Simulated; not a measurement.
# O4K2F5S2CsPb, revPBE: a self-consistent calculation at fixed positions

Program: an electronic-structure code (development build), plane waves with its own PAW datasets. The cell is a stack of two films. It was generated, and needn't be a real material.

## Input

Lengths are in Å, energies in eV and positions fractional. Keys for the starting density, mixing and convergence are left out.

```yaml
crystal:
  lattice:
    - [5.224306, 0.051361, 0.016031]
    - [0.046416, 4.786364, 0.000729]
    - [0.03765, 0.001894, 12.330174]
  atoms:
    - { symbol: O, position: [0.706357, 0.934102, 0.111314] }
    - { symbol: O, position: [0.211413, 0.997504, 0.469903] }
    - { symbol: O, position: [0.642732, 0.98368, 0.472306] }
    - { symbol: O, position: [0.138181, 0.936578, 0.106732] }
    - { symbol: K, position: [0.922117, 0.478209, 0.458591] }
    - { symbol: K, position: [0.421654, 0.448391, 0.124205] }
    - { symbol: F, position: [0.93073, 0.289959, 0.219006] }
    - { symbol: F, position: [0.426864, 0.635135, 0.35695] }
    - { symbol: S, position: [0.930675, 0.958715, 0.189432] }
    - { symbol: S, position: [0.419676, 0.961013, 0.386966] }
    - { symbol: Cs, position: [0.871848, 0.963728, 0.681578] }
    - { symbol: F, position: [0.866282, 0.46147, 0.860835] }
    - { symbol: F, position: [0.364497, 0.961077, 0.86295] }
    - { symbol: F, position: [0.369464, 0.457889, 0.683241] }
    - { symbol: Pb, position: [0.372096, 0.464799, 0.863152] }
kpoints:
  mp_grid: { grid: [4, 4, 2], shift: [0.0, 0.0, 0.0] }
magnetization:
  spin_polarized: false
scf:
  occupations: { method: fermi_dirac, width: 0.0228 }
  lower_state_search: "off"
hamiltonian:
  pseudopotentials: { kind: paw }
  xc: revpbe
basis:
  ecutwfc: 420
```

## Result

- Free energy: -28813.8456 eV per cell, -1920.9230 eV per atom (its zero depends on the PAW datasets)
- Energy extrapolated to zero smearing: -28813.8456 eV per cell
- Valence electrons: 112
- k-points at the start of the run: 20
- Spin: not polarised

Electrons near each atom are the smooth valence density's integral over a sphere (radii in Å: O 0.95, K 1.40, F 0.96, S 1.32, Cs 1.40, Pb 1.40). The spheres may overlap, only waves up to 11 Å⁻¹ are summed, and the values aren't ionic charges.

| Atom | Electrons |
|---|---|
| O 1 | 5.83 |
| O 2 | 5.88 |
| O 3 | 5.79 |
| O 4 | 5.89 |
| K 5 | 7.82 |
| K 6 | 7.83 |
| F 7 | 6.81 |
| F 8 | 6.82 |
| S 9 | 8.03 |
| S 10 | 7.83 |
| Cs 11 | 6.70 |
| F 12 | 6.64 |
| F 13 | 6.68 |
| F 14 | 6.67 |
| Pb 15 | 11.81 |

Long-wave Fourier components of the smooth valence density, as its integral over the cell times exp(-iG·r), in electrons:

| h k l | d, Å | Re | Im |
|---|---|---|---|
| 0 0 1 | 12.330 | 1.70 | -4.27 |
| 0 0 2 | 6.165 | -3.49 | 9.16 |
| 1 0 0 | 5.223 | -7.64 | -8.68 |
| 1 0 1 | 4.820 | 3.92 | -10.4 |
| 1 0 -1 | 4.799 | -8.47 | 2.46 |
| 0 1 0 | 4.786 | -1.00 | -0.18 |
| 0 1 1 | 4.462 | -3.70 | -15.3 |
| 0 1 -1 | 4.461 | -8.66 | 8.19 |
| 0 0 3 | 4.110 | -30.0 | -14.1 |
| 1 0 2 | 3.997 | 7.48 | -11.9 |
| 1 0 -2 | 3.973 | -10.7 | 12.5 |
| 0 1 2 | 3.781 | 6.21 | -7.44 |
| 0 1 -2 | 3.780 | 12.0 | 17.7 |
| 1 1 0 | 3.563 | 8.61 | -1.23 |

This state isn't known to be the ground state.
